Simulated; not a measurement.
# F4P2N2, PBE: a self-consistent calculation at fixed positions

Program: an electronic-structure code (development build), plane waves with its own PAW datasets. The cell is a slab in vacuum. It was generated, and needn't be a real material.

## Input

Lengths are in Å, energies in eV and positions fractional. Keys for the starting density, mixing and convergence are left out.

```yaml
crystal:
  lattice:
    - [4.794577, 0.0, 0.0]
    - [-0.014735, -5.178079, 0.0]
    - [0.0, 0.0, 20.39933857]
  atoms:
    - { symbol: F, position: [0.923703, 0.151464, 0.5483789] }
    - { symbol: F, position: [0.413843, 0.581406, 0.58331982] }
    - { symbol: F, position: [0.901043, 0.807812, 0.49343805] }
    - { symbol: F, position: [0.40149, 0.474419, 0.41668018] }
    - { symbol: P, position: [0.989901, 0.066967, 0.48301588] }
    - { symbol: P, position: [0.502983, 0.188415, 0.42731311] }
    - { symbol: "N", position: [0.806223, 0.17992, 0.43369203] }
    - { symbol: "N", position: [0.300269, 0.078913, 0.47689139] }
kpoints:
  mp_grid: { grid: [4, 4, 1], shift: [0.0, 0.5, 0.0] }
magnetization:
  spin_polarized: false
scf:
  occupations: { method: cold, width: 0.2067 }
  lower_state_search: "off"
hamiltonian:
  pseudopotentials: { kind: paw }
  xc: pbe
efield:
  axis: 3
  dipole_correction: true
  amplitude: 0.298
basis:
  ecutwfc: 420
```

## Result

- Free energy: -5507.5634 eV per cell, -688.4454 eV per atom (its zero depends on the PAW datasets)
- Energy extrapolated to zero smearing: -5507.5587 eV per cell
- Valence electrons: 48
- k-points at the start of the run: 8
- Spin: not polarised

Electrons near each atom are the smooth valence density's integral over a sphere (radii in Å: F 0.96, P 1.39, N 1.02). The spheres may overlap, only waves up to 11 Å⁻¹ are summed, and the values aren't ionic charges.

| Atom | Electrons |
|---|---|
| F 1 | 6.92 |
| F 2 | 6.40 |
| F 3 | 6.96 |
| F 4 | 6.79 |
| P 5 | 11.74 |
| P 6 | 8.21 |
| N 7 | 5.72 |
| N 8 | 5.55 |

Long-wave Fourier components of the smooth valence density, as the integral over the cell of the density times exp(-iG·r), in electrons:

| h k l | d, Å | Re | Im |
|---|---|---|---|
| 0 0 1 | 20.399 | -44.3 | -3.47 |
| 0 0 2 | 10.200 | 34.2 | 5.95 |
| 0 0 3 | 6.800 | -20.7 | -6.89 |
| 0 1 0 | 5.178 | 3.90 | -7.50 |
| 0 0 4 | 5.100 | 7.31 | 6.34 |
| 0 1 1 | 5.019 | -8.58 | 5.89 |
| 0 1 -1 | 5.019 | -1.21 | 7.60 |
| 1 0 0 | 4.795 | 0.16 | -0.20 |
| 1 0 1 | 4.667 | -1.28 | 1.55 |
| 1 0 -1 | 4.667 | -1.70 | -2.11 |
| 0 1 2 | 4.617 | 13.6 | -3.17 |
| 0 1 -2 | 4.617 | 1.35 | -6.18 |
| 1 0 2 | 4.339 | 4.71 | -1.74 |
| 1 0 -2 | 4.339 | 5.21 | 4.79 |

This state isn't known to be the ground state.
